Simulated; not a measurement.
# PAm, PBEsol with spin-orbit coupling: a self-consistent calculation at fixed positions

Program: an electronic-structure code (development build), plane waves with its own PAW datasets. The cell is a known structure type with other elements put in, at an estimated volume. It was generated, and needn't be a real material.

## Input

Lengths are in Å, energies in eV and positions fractional. Keys for the starting density, mixing and convergence are left out.

```yaml
crystal:
  lattice:
    - [0.0, 2.886745, 2.886745]
    - [2.886745, 0.0, 2.886745]
    - [2.886745, 2.886745, 0.0]
  atoms:
    - { symbol: P, position: [0.5, 0.5, 0.5] }
    - { symbol: Am, position: [0.0, 0.0, 0.0], spin: 6, spin_axis: [0.70711, 0.70711, 0.0] }
kpoints:
  mp_grid: { grid: [5, 5, 5], shift: [0.0, 0.0, 0.0] }
magnetization:
  noncollinear: true
  spin_orbit: true
scf:
  occupations: { method: gaussian, width: 0.29 }
hamiltonian:
  pseudopotentials: { kind: paw_fr }
  xc: pbesol
basis:
  ecutwfc: 420
```

## Result

- Free energy: -16263.7421 eV per cell, -8131.8710 eV per atom (its zero depends on the PAW datasets)
- Energy extrapolated to zero smearing: -16263.6716 eV per cell
- Valence electrons: 22
- k-points at the start of the run: 27
- Spin: spinor wavefunctions
- Total spin moment of the cell: about (4.0, 4.0, 0.0) μB

Electrons near each atom are the smooth valence density's integral over a sphere (radii in Å: P 1.39, Am 1.40). The spheres may overlap, only waves up to 11 Å⁻¹ are summed, and the values aren't ionic charges. The spin moments are the program's own, under a smooth weight round each atom that overlaps its neighbours', so an atom can show some of a neighbour's spin and they needn't add up to the total.

| Atom | Electrons | Spin moment (x, y, z), μB |
|---|---|---|
| P 1 | 4.58 | -0.08, -0.08, 0.00 |
| Am 2 | 14.28 | 3.48, 3.48, 0.00 |

Long-wave Fourier components of the smooth valence density, as the integral over the cell of the density times exp(-iG·r), in electrons:

| h k l | d, Å | Re | Im |
|---|---|---|---|
| 1 1 1 | 3.333 | 7.30 | 0.00 |
| 0 0 1 | 3.333 | 7.30 | 0.00 |
| 0 1 0 | 3.333 | 7.32 | 0.00 |
| 1 0 0 | 3.333 | 7.32 | 0.00 |
| 0 1 1 | 2.887 | 9.83 | 0.00 |
| 1 0 1 | 2.887 | 9.83 | 0.00 |
| 1 1 0 | 2.887 | 9.85 | 0.00 |
| 1 1 2 | 2.041 | 5.12 | 0.00 |
| 1 2 1 | 2.041 | 5.16 | 0.00 |
| 1 -1 0 | 2.041 | 5.18 | 0.00 |
| 2 1 1 | 2.041 | 5.16 | 0.00 |
| 0 1 -1 | 2.041 | 5.16 | 0.00 |
| 1 0 -1 | 2.041 | 5.16 | 0.00 |
| 2 2 1 | 1.741 | 3.42 | 0.00 |

This state isn't known to be the ground state. An open f shell has many self-consistent states, and a run often ends in a higher one.
